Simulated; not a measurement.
# Cd2Cr2O8, LDA: a self-consistent calculation at fixed positions

Program: an electronic-structure code (development build), plane waves with its own PAW datasets. The cell matches entry 1008084 of the Crystallography Open Database, at 1.025 times its volume per atom.

## Input

Lengths are in Å, energies in eV and positions fractional. Keys for the starting density, mixing and convergence are left out.

```yaml
crystal:
  lattice:
    - [2.86257244, 4.39771387, 0.0]
    - [2.86257244, -4.39771387, 0.0]
    - [0.0, 0.0, -6.98350711]
  atoms:
    - { symbol: Cd, position: [0.0, 0.0, 0.0] }
    - { symbol: Cd, position: [0.0, 0.0, 0.5] }
    - { symbol: Cr, position: [0.355, 0.645, 0.75] }
    - { symbol: Cr, position: [0.645, 0.355, 0.25] }
    - { symbol: O, position: [0.24, 0.76, 0.97] }
    - { symbol: O, position: [0.76, 0.24, 0.47] }
    - { symbol: O, position: [0.76, 0.24, 0.03] }
    - { symbol: O, position: [0.24, 0.76, 0.53] }
    - { symbol: O, position: [0.24, 0.28, 0.75] }
    - { symbol: O, position: [0.76, 0.72, 0.25] }
    - { symbol: O, position: [0.28, 0.24, 0.25] }
    - { symbol: O, position: [0.72, 0.76, 0.75] }
kpoints:
  mp_grid: { grid: [4, 4, 3], shift: [0.5, 0.5, 0.5] }
magnetization:
  spin_polarized: false
scf:
  occupations: { method: methfessel_paxton, width: 0.059 }
  lower_state_search: "off"
hamiltonian:
  pseudopotentials: { kind: paw }
  xc: lda
basis:
  ecutwfc: 420
```

## Result

- Free energy: -27318.3455 eV per cell, -2276.5288 eV per atom (its zero depends on the PAW datasets)
- Energy extrapolated to zero smearing: -27318.3455 eV per cell
- Valence electrons: 116
- k-points at the start of the run: 12
- Spin: not polarised

Electrons near each atom are the smooth valence density's integral over a sphere (radii in Å: Cd 1.40, Cr 1.40, O 0.95). The spheres may overlap, only waves up to 11 Å⁻¹ are summed, and the values aren't ionic charges.

| Atom | Electrons |
|---|---|
| Cd 1 | 18.81 |
| Cd 2 | 18.81 |
| Cr 3 | 14.80 |
| Cr 4 | 14.80 |
| O 5 | 5.49 |
| O 6 | 5.49 |
| O 7 | 5.49 |
| O 8 | 5.49 |
| O 9 | 5.56 |
| O 10 | 5.56 |
| O 11 | 5.56 |
| O 12 | 5.56 |

Long-wave Fourier components of the smooth valence density, as its integral over the cell times exp(-iG·r), in electrons:

| h k l | d, Å | Re | Im |
|---|---|---|---|
| 0 1 0 | 4.798 | 19.3 | 0.00 |
| 1 0 0 | 4.798 | 19.3 | 0.00 |
| 1 -1 0 | 4.398 | 26.2 | 0.00 |
| 0 1 1 | 3.955 | -20.6 | 0.00 |
| 0 1 -1 | 3.955 | 20.6 | 0.00 |
| 1 0 1 | 3.955 | 20.6 | 0.00 |
| 1 0 -1 | 3.955 | -20.6 | 0.00 |
| 1 -1 1 | 3.721 | -24.3 | 0.00 |
| 1 -1 -1 | 3.721 | 24.3 | 0.00 |
| 0 0 2 | 3.492 | 7.94 | 0.00 |
| 1 1 0 | 2.863 | 43.7 | 0.00 |
| 0 1 2 | 2.823 | 38.6 | 0.00 |
| 0 1 -2 | 2.823 | 38.6 | 0.00 |
| 1 0 2 | 2.823 | 38.6 | 0.00 |

This state isn't known to be the ground state.
